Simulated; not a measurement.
# Sr2GaNbIn6, PBE with spin-orbit coupling: a self-consistent calculation at fixed positions

Program: an electronic-structure code (development build), plane waves with its own PAW datasets. The cell is a known structure type with other elements put in, at an estimated volume. It was generated, and needn't be a real material.

## Input

Lengths are in Å, energies in eV and positions fractional. Keys for the starting density, mixing and convergence are left out.

```yaml
crystal:
  lattice:
    - [0.0, 6.645758, 0.0]
    - [6.645758, 0.0, 0.0]
    - [3.322879, 3.322879, -4.705276]
  atoms:
    - { symbol: Sr, position: [0.75, 0.25, 0.5] }
    - { symbol: Sr, position: [0.25, 0.75, 0.5] }
    - { symbol: Ga, position: [0.0, 0.0, 0.0] }
    - { symbol: Nb, position: [0.5, 0.5, 0.0] }
    - { symbol: In, position: [0.2499, 0.2499, 0.5002] }
    - { symbol: In, position: [0.7501, 0.7501, 0.4998] }
    - { symbol: In, position: [0.2327, 0.2671, 0.0] }
    - { symbol: In, position: [0.2671, 0.7673, 0.0] }
    - { symbol: In, position: [0.7673, 0.7329, 0.0] }
    - { symbol: In, position: [0.7329, 0.2327, 0.0] }
kpoints:
  mp_grid: { grid: [4, 4, 4], shift: [0.0, 0.0, 0.0] }
magnetization:
  noncollinear: true
  spin_orbit: true
scf:
  occupations: { method: cold, width: 0.1821 }
hamiltonian:
  pseudopotentials: { kind: paw_fr }
  xc: pbe
basis:
  ecutwfc: 420
```

## Result

- Free energy: -49015.8076 eV per cell, -4901.5808 eV per atom (its zero depends on the PAW datasets)
- Energy extrapolated to zero smearing: -49015.8096 eV per cell
- Valence electrons: 124
- k-points at the start of the run: 14
- Spin: spinor wavefunctions, with every site's spin moment under 0.01 μB

Electrons near each atom are the smooth valence density's integral over a sphere (radii in Å: Sr 1.40, Ga 1.40, Nb 1.40, In 1.40). The spheres may overlap, only waves up to 11 Å⁻¹ are summed, and the values aren't ionic charges.

| Atom | Electrons |
|---|---|
| Sr 1 | 8.17 |
| Sr 2 | 8.17 |
| Ga 3 | 13.18 |
| Nb 4 | 12.57 |
| In 5 | 11.91 |
| In 6 | 11.91 |
| In 7 | 11.91 |
| In 8 | 11.91 |
| In 9 | 11.91 |
| In 10 | 11.91 |

Long-wave Fourier components of the smooth valence density, as its integral over the cell times exp(-iG·r), in electrons:

| h k l | d, Å | Re | Im |
|---|---|---|---|
| 0 1 0 | 5.429 | 0.83 | 0.00 |
| 0 1 1 | 5.429 | 0.83 | 0.00 |
| 1 0 0 | 5.429 | 0.83 | 0.00 |
| 1 0 1 | 5.429 | 0.83 | 0.00 |
| 0 0 1 | 4.705 | 27.4 | 0.00 |
| 1 1 1 | 4.699 | 26.9 | 0.00 |
| 1 -1 0 | 4.699 | 26.9 | 0.00 |
| 1 1 0 | 3.325 | 10.8 | 0.00 |
| 1 1 2 | 3.325 | 10.8 | 0.00 |
| 1 -1 1 | 3.325 | 10.8 | 0.00 |
| 1 -1 -1 | 3.325 | 10.8 | 0.00 |
| 0 2 1 | 3.323 | 12.0 | 0.00 |
| 2 0 1 | 3.323 | 12.0 | 0.00 |
| 0 1 2 | 2.837 | 2.44 | 0.00 |

This state isn't known to be the ground state.
